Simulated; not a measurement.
# Tl4Ca2O8, a composed functional: a self-consistent calculation at fixed positions

Program: an electronic-structure code (development build), plane waves with its own PAW datasets. The cell is disordered. It was generated, and needn't be a real material.

## Input

Lengths are in Å, energies in eV and positions fractional. Keys for the starting density, mixing and convergence are left out.

```yaml
crystal:
  lattice:
    - [5.542184, -0.782601, 0.026732]
    - [-0.132833, 5.948744, 0.016465]
    - [-0.580038, 0.080668, 5.855986]
  atoms:
    - { symbol: Tl, position: [0.685392, 0.838224, 0.066132] }
    - { symbol: Tl, position: [0.690652, 0.277049, 0.353816] }
    - { symbol: Tl, position: [0.301548, 0.101558, 0.023028] }
    - { symbol: Tl, position: [0.025691, 0.7886, 0.505874] }
    - { symbol: Ca, position: [0.254555, 0.36467, 0.582109] }
    - { symbol: Ca, position: [0.797127, 0.39043, 0.867997] }
    - { symbol: O, position: [0.579337, 0.699869, 0.701208] }
    - { symbol: O, position: [0.313867, 0.705084, 0.848531] }
    - { symbol: O, position: [0.886391, 0.007198, 0.767587] }
    - { symbol: O, position: [0.565034, 0.998282, 0.6868] }
    - { symbol: O, position: [0.01659, 0.107582, 0.2796] }
    - { symbol: O, position: [0.569292, 0.662196, 0.39919] }
    - { symbol: O, position: [0.427737, 0.493277, 0.159762] }
    - { symbol: O, position: [0.077838, 0.760757, 0.124309] }
kpoints:
  mp_grid: { grid: [4, 3, 3], shift: [0.0, 0.5, 0.0] }
magnetization:
  spin_polarized: false
scf:
  occupations: { method: fermi_dirac }
  lower_state_search: "off"
hamiltonian:
  pseudopotentials: { kind: paw }
  xc:
    exchange: { pbe: { weight: 1.0, kappa: 0.553, mu: 0.2346 } }
    correlation: { pbe: { weight: 1.0, beta: 0.0887 } }
basis:
  ecutwfc: 420
```

## Result

- Free energy: -53903.2971 eV per cell, -3850.2355 eV per atom (its zero depends on the PAW datasets)
- Energy extrapolated to zero smearing: -53903.2009 eV per cell
- Valence electrons: 120
- k-points at the start of the run: 19
- Spin: not polarised

Electrons near each atom are the smooth valence density's integral over a sphere (radii in Å: Tl 1.40, Ca 1.40, O 0.95). The spheres may overlap, only waves up to 11 Å⁻¹ are summed, and the values aren't ionic charges.

| Atom | Electrons |
|---|---|
| Tl 1 | 11.42 |
| Tl 2 | 11.43 |
| Tl 3 | 11.40 |
| Tl 4 | 11.33 |
| Ca 5 | 8.51 |
| Ca 6 | 8.49 |
| O 7 | 5.49 |
| O 8 | 5.41 |
| O 9 | 5.50 |
| O 10 | 5.42 |
| O 11 | 5.59 |
| O 12 | 5.47 |
| O 13 | 5.47 |
| O 14 | 5.49 |

Long-wave Fourier components of the smooth valence density, as its integral over the cell times exp(-iG·r), in electrons:

| h k l | d, Å | Re | Im |
|---|---|---|---|
| 0 1 0 | 5.872 | 7.40 | 8.18 |
| 0 0 1 | 5.859 | 3.06 | -0.96 |
| 1 0 0 | 5.500 | -6.19 | 7.34 |
| 1 -1 0 | 4.381 | 10.6 | 0.72 |
| 1 0 -1 | 4.210 | -6.49 | -0.71 |
| 0 1 1 | 4.154 | 3.14 | 2.82 |
| 0 1 -1 | 4.140 | 12.6 | 0.99 |
| 1 0 1 | 3.836 | -4.55 | -4.37 |
| 1 1 0 | 3.726 | 8.54 | 2.30 |
| 1 -1 -1 | 3.645 | 7.23 | 6.06 |
| 1 -1 1 | 3.386 | -10.1 | -8.36 |
| 1 1 -1 | 3.234 | -8.80 | -0.81 |
| 1 1 1 | 3.061 | -4.74 | -16.4 |
| 0 2 0 | 2.936 | -12.5 | 3.22 |

This state isn't known to be the ground state.
